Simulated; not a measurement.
# Ru3TmB2, PBE: a self-consistent calculation at fixed positions

Program: an electronic-structure code (development build), plane waves with its own PAW datasets. The cell is strained, with displaced atoms. It was generated, and needn't be a real material.

## Input

Lengths are in Å, energies in eV and positions fractional. Keys for the starting density, mixing and convergence are left out.

```yaml
crystal:
  lattice:
    - [2.659892, 4.648356, -0.006653]
    - [-2.662217, 4.649699, -0.023299]
    - [0.009181, -0.009538, 2.964136]
  atoms:
    - { symbol: Ru, position: [0.512205, 0.481122, 0.502905] }
    - { symbol: Ru, position: [0.492054, 0.013793, 0.512982] }
    - { symbol: Ru, position: [0.003048, 0.50588, 0.486821] }
    - { symbol: Tm, position: [0.00124, 0.999351, 0.972521] }
    - { symbol: B, position: [0.343152, 0.332007, 0.014115] }
    - { symbol: B, position: [0.671207, 0.665868, 0.001397] }
kpoints:
  mp_grid: { grid: [4, 4, 6], shift: [0.0, 0.0, 0.5] }
magnetization:
  spin_polarized: true
scf:
  occupations: { method: fermi_dirac }
hamiltonian:
  pseudopotentials: { kind: paw }
  xc: pbe
basis:
  ecutwfc: 420
```

## Result

- Free energy: -30861.3506 eV per cell, -5143.5584 eV per atom (its zero depends on the PAW datasets)
- Energy extrapolated to zero smearing: -30861.2055 eV per cell
- Valence electrons: 77
- k-points at the start of the run: 48
- Spin: collinear
- Total spin moment of the cell: about 1.6 μB

Electrons near each atom are the smooth valence density's integral over a sphere (radii in Å: Ru 1.40, Tm 1.40, B 1.15). The spheres may overlap, only waves up to 11 Å⁻¹ are summed, and the values aren't ionic charges. The spin moments are the program's own, from other spheres that don't overlap.

| Atom | Electrons | Spin moment, μB |
|---|---|---|
| Ru 1 | 15.76 | 0.03 |
| Ru 2 | 15.77 | 0.03 |
| Ru 3 | 15.74 | 0.03 |
| Tm 4 | 21.02 | 1.53 |
| B 5 | 3.50 | 0.00 |
| B 6 | 3.27 | 0.00 |

Long-wave Fourier components of the smooth valence density, as its integral over the cell times exp(-iG·r), in electrons:

| h k l | d, Å | Re | Im |
|---|---|---|---|
| 1 1 0 | 4.649 | 4.24 | 1.75 |
| 0 1 0 | 4.620 | 4.22 | -2.10 |
| 1 0 0 | 4.618 | 4.16 | 0.04 |
| 0 0 1 | 2.964 | -10.4 | 2.71 |
| 1 2 0 | 2.679 | 8.28 | -1.17 |
| 2 1 0 | 2.678 | 8.15 | 0.68 |
| 1 -1 0 | 2.661 | 8.02 | -3.29 |
| 1 1 -1 | 2.507 | 20.6 | -3.70 |
| 0 1 -1 | 2.505 | 20.7 | -2.24 |
| 1 0 1 | 2.497 | 20.6 | 0.86 |
| 1 1 1 | 2.492 | 20.7 | 1.52 |
| 1 0 -1 | 2.492 | 20.6 | -1.12 |
| 0 1 1 | 2.485 | 20.6 | 4.99 |
| 2 2 0 | 2.325 | 33.8 | -0.76 |

This state isn't known to be the ground state. An open f shell has many self-consistent states, and a run often ends in a higher one.
